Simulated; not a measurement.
# Na2O2Hg, r2SCAN: a self-consistent calculation at fixed positions

Program: an electronic-structure code (development build), plane waves with its own PAW datasets. The cell is strained, with displaced atoms. It was generated, and needn't be a real material.

## Input

Lengths are in Å, energies in eV and positions fractional. Keys for the starting density, mixing and convergence are left out.

```yaml
crystal:
  lattice:
    - [-0.033518, 3.525149, -0.013111]
    - [3.324701, -0.033518, -0.035234]
    - [1.714242, 1.771362, -6.569973]
  atoms:
    - { symbol: Na, position: [0.321511, 0.316608, 0.350378] }
    - { symbol: Na, position: [0.670914, 0.691657, 0.644649] }
    - { symbol: O, position: [0.136405, 0.163113, 0.707042] }
    - { symbol: O, position: [0.866016, 0.887394, 0.292907] }
    - { symbol: Hg, position: [0.002096, 0.007861, 0.00831] }
kpoints:
  mp_grid: { grid: [5, 6, 3], shift: [0.5, 0.0, 0.5] }
magnetization:
  spin_polarized: false
scf:
  occupations: { method: fermi_dirac }
  lower_state_search: "off"
hamiltonian:
  pseudopotentials: { kind: paw }
  xc: r2scan
basis:
  ecutwfc: 500
```

## Result

- Free energy: -17942.8425 eV per cell, -3588.5685 eV per atom (its zero depends on the PAW datasets)
- Energy extrapolated to zero smearing: -17942.8425 eV per cell
- Valence electrons: 50
- k-points at the start of the run: 46
- Spin: not polarised

Electrons near each atom are the smooth valence density's integral over a sphere (radii in Å: Na 1.40, O 0.95, Hg 1.40). The spheres may overlap, only waves up to 11 Å⁻¹ are summed, and the values aren't ionic charges.

| Atom | Electrons |
|---|---|
| Na 1 | 8.40 |
| Na 2 | 8.38 |
| O 3 | 5.65 |
| O 4 | 5.73 |
| Hg 5 | 19.06 |

Long-wave Fourier components of the smooth valence density, as the integral over the cell of the density times exp(-iG·r), in electrons:

| h k l | d, Å | Re | Im |
|---|---|---|---|
| 0 0 1 | 6.545 | 4.73 | -1.05 |
| 1 0 1 | 3.410 | 13.0 | -1.18 |
| 1 0 0 | 3.397 | 13.8 | -0.38 |
| 0 0 2 | 3.272 | 1.09 | -1.51 |
| 0 1 1 | 3.238 | 11.4 | -2.12 |
| 0 1 0 | 3.205 | 13.9 | -1.48 |
| 1 0 2 | 2.752 | 15.9 | -0.60 |
| 1 0 -1 | 2.731 | 16.5 | 0.61 |
| 0 1 2 | 2.671 | 15.9 | -0.40 |
| 0 1 -1 | 2.617 | 15.8 | 0.70 |
| 1 -1 0 | 2.442 | 29.7 | 2.10 |
| 1 1 1 | 2.395 | 29.1 | -2.19 |
| 1 -1 -1 | 2.296 | 1.30 | 0.37 |
| 1 -1 1 | 2.281 | -0.41 | -0.97 |

This state isn't known to be the ground state.
